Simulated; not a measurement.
# GeCu2Se4Be, r2SCAN: a self-consistent calculation at fixed positions

Program: an electronic-structure code (development build), plane waves with its own PAW datasets. The cell is a known structure type with other elements put in, then strained and with its atoms displaced. It was generated, and needn't be a real material.

## Input

Lengths are in Å, energies in eV and positions fractional. Keys for the starting density, mixing and convergence are left out.

```yaml
crystal:
  lattice:
    - [0.009631, 5.692496, 0.038854]
    - [5.583014, 0.009631, -0.058339]
    - [2.852413, 2.813707, -5.504132]
  atoms:
    - { symbol: Ge, position: [0.502729, 0.528156, 0.965798] }
    - { symbol: Cu, position: [0.271034, 0.748619, 0.521098] }
    - { symbol: Cu, position: [0.722069, 0.306489, 0.510601] }
    - { symbol: Se, position: [0.429566, 0.399748, 0.717754] }
    - { symbol: Se, position: [0.626018, 0.148096, 0.249539] }
    - { symbol: Se, position: [0.875514, 0.833646, 0.738832] }
    - { symbol: Se, position: [0.095202, 0.580039, 0.350693] }
    - { symbol: Be, position: [0.0004, 0.025848, 0.995194] }
kpoints:
  mp_grid: { grid: [4, 4, 4], shift: [0.5, 0.0, 0.0] }
magnetization:
  spin_polarized: false
scf:
  occupations: { method: fermi_dirac }
  lower_state_search: "off"
hamiltonian:
  pseudopotentials: { kind: paw }
  xc: r2scan
basis:
  ecutwfc: 500
```

## Result

- Free energy: -39570.7919 eV per cell, -4946.3490 eV per atom (its zero depends on the PAW datasets)
- Energy extrapolated to zero smearing: -39570.7871 eV per cell
- Valence electrons: 118
- k-points at the start of the run: 32
- Spin: not polarised

Electrons near each atom are the smooth valence density's integral over a sphere (radii in Å: Ge 1.40, Cu 1.40, Se 1.40, Be 1.31). The spheres may overlap, only waves up to 11 Å⁻¹ are summed, and the values aren't ionic charges.

| Atom | Electrons |
|---|---|
| Ge 1 | 13.09 |
| Cu 2 | 18.88 |
| Cu 3 | 19.30 |
| Se 4 | 15.78 |
| Se 5 | 15.10 |
| Se 6 | 15.21 |
| Se 7 | 15.14 |
| Be 8 | 1.17 |

Long-wave Fourier components of the smooth valence density, as its integral over the cell times exp(-iG·r), in electrons:

| h k l | d, Å | Re | Im |
|---|---|---|---|
| 0 0 1 | 5.493 | -33.5 | 8.35 |
| 1 0 0 | 5.082 | -17.0 | 5.95 |
| 1 0 1 | 5.026 | -9.51 | 0.40 |
| 0 1 1 | 5.019 | -6.58 | -7.62 |
| 0 1 0 | 4.936 | -24.6 | 2.39 |
| 1 1 1 | 3.993 | -18.8 | 3.84 |
| 1 -1 0 | 3.978 | -18.9 | -10.2 |
| 1 -1 -1 | 3.260 | 37.3 | -34.7 |
| 1 1 2 | 3.238 | 32.0 | -49.3 |
| 1 1 0 | 3.222 | 39.0 | 35.9 |
| 1 -1 1 | 3.185 | 45.3 | 48.3 |
| 1 0 -1 | 3.099 | -9.15 | 8.44 |
| 0 1 2 | 3.091 | -19.6 | -4.01 |
| 1 0 2 | 3.061 | -3.16 | -0.51 |

This state isn't known to be the ground state.
